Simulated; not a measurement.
# Cs2SnCl6, PBE: a self-consistent calculation at fixed positions

Program: an electronic-structure code (development build), plane waves with its own PAW datasets. The cell is strained, with displaced atoms. It was generated, and needn't be a real material.

## Input

Lengths are in Å, energies in eV and positions fractional. Keys for the starting density, mixing and convergence are left out.

```yaml
crystal:
  lattice:
    - [-0.187004, 5.166986, 5.451008]
    - [5.147558, -0.113811, 5.377815]
    - [5.053122, 4.999357, -0.019375]
  atoms:
    - { symbol: Cs, position: [0.258118, 0.234913, 0.247436] }
    - { symbol: Cs, position: [0.71009, 0.771393, 0.738165] }
    - { symbol: Sn, position: [0.985876, 0.998754, 0.99914] }
    - { symbol: Cl, position: [0.751079, 0.239288, 0.22654] }
    - { symbol: Cl, position: [0.248127, 0.772451, 0.208527] }
    - { symbol: Cl, position: [0.221637, 0.76105, 0.766611] }
    - { symbol: Cl, position: [0.756774, 0.242726, 0.748662] }
    - { symbol: Cl, position: [0.260133, 0.242192, 0.777842] }
    - { symbol: Cl, position: [0.747973, 0.773851, 0.231783] }
kpoints:
  mp_grid: { grid: [3, 3, 3], shift: [0.5, 0.0, 0.5] }
magnetization:
  spin_polarized: false
scf:
  occupations: { method: fermi_dirac, width: 0.0515 }
  lower_state_search: "off"
hamiltonian:
  pseudopotentials: { kind: paw }
  xc: pbe
basis:
  ecutwfc: 420
```

## Result

- Free energy: -23856.0078 eV per cell, -2650.6675 eV per atom (its zero depends on the PAW datasets)
- Energy extrapolated to zero smearing: -23856.0078 eV per cell
- Valence electrons: 74
- k-points at the start of the run: 14
- Spin: not polarised

Electrons near each atom are the smooth valence density's integral over a sphere (radii in Å: Cs 1.40, Sn 1.40, Cl 1.28). The spheres may overlap, only waves up to 11 Å⁻¹ are summed, and the values aren't ionic charges.

| Atom | Electrons |
|---|---|
| Cs 1 | 6.69 |
| Cs 2 | 6.69 |
| Sn 3 | 12.16 |
| Cl 4 | 6.21 |
| Cl 5 | 6.21 |
| Cl 6 | 6.21 |
| Cl 7 | 6.20 |
| Cl 8 | 6.16 |
| Cl 9 | 6.20 |

Long-wave Fourier components of the smooth valence density, as the integral over the cell of the density times exp(-iG·r), in electrons:

| h k l | d, Å | Re | Im |
|---|---|---|---|
| 1 0 0 | 6.228 | 10.7 | 0.86 |
| 0 1 0 | 6.117 | 16.4 | -0.12 |
| 0 0 1 | 5.959 | 16.0 | 0.29 |
| 1 1 1 | 5.931 | 13.3 | 1.50 |
| 1 1 0 | 5.423 | 10.3 | 1.24 |
| 0 1 1 | 5.188 | 10.6 | -0.32 |
| 1 0 1 | 5.134 | 10.6 | -1.39 |
| 1 0 -1 | 3.781 | 8.94 | -0.69 |
| 1 -1 0 | 3.752 | 8.65 | 0.91 |
| 2 1 1 | 3.746 | 8.20 | 6.10 |
| 1 2 1 | 3.717 | 8.93 | 2.64 |
| 0 1 -1 | 3.711 | 9.30 | 1.05 |
| 1 1 2 | 3.554 | 8.62 | -1.62 |
| 2 1 0 | 3.282 | 10.2 | 2.03 |

This state isn't known to be the ground state.
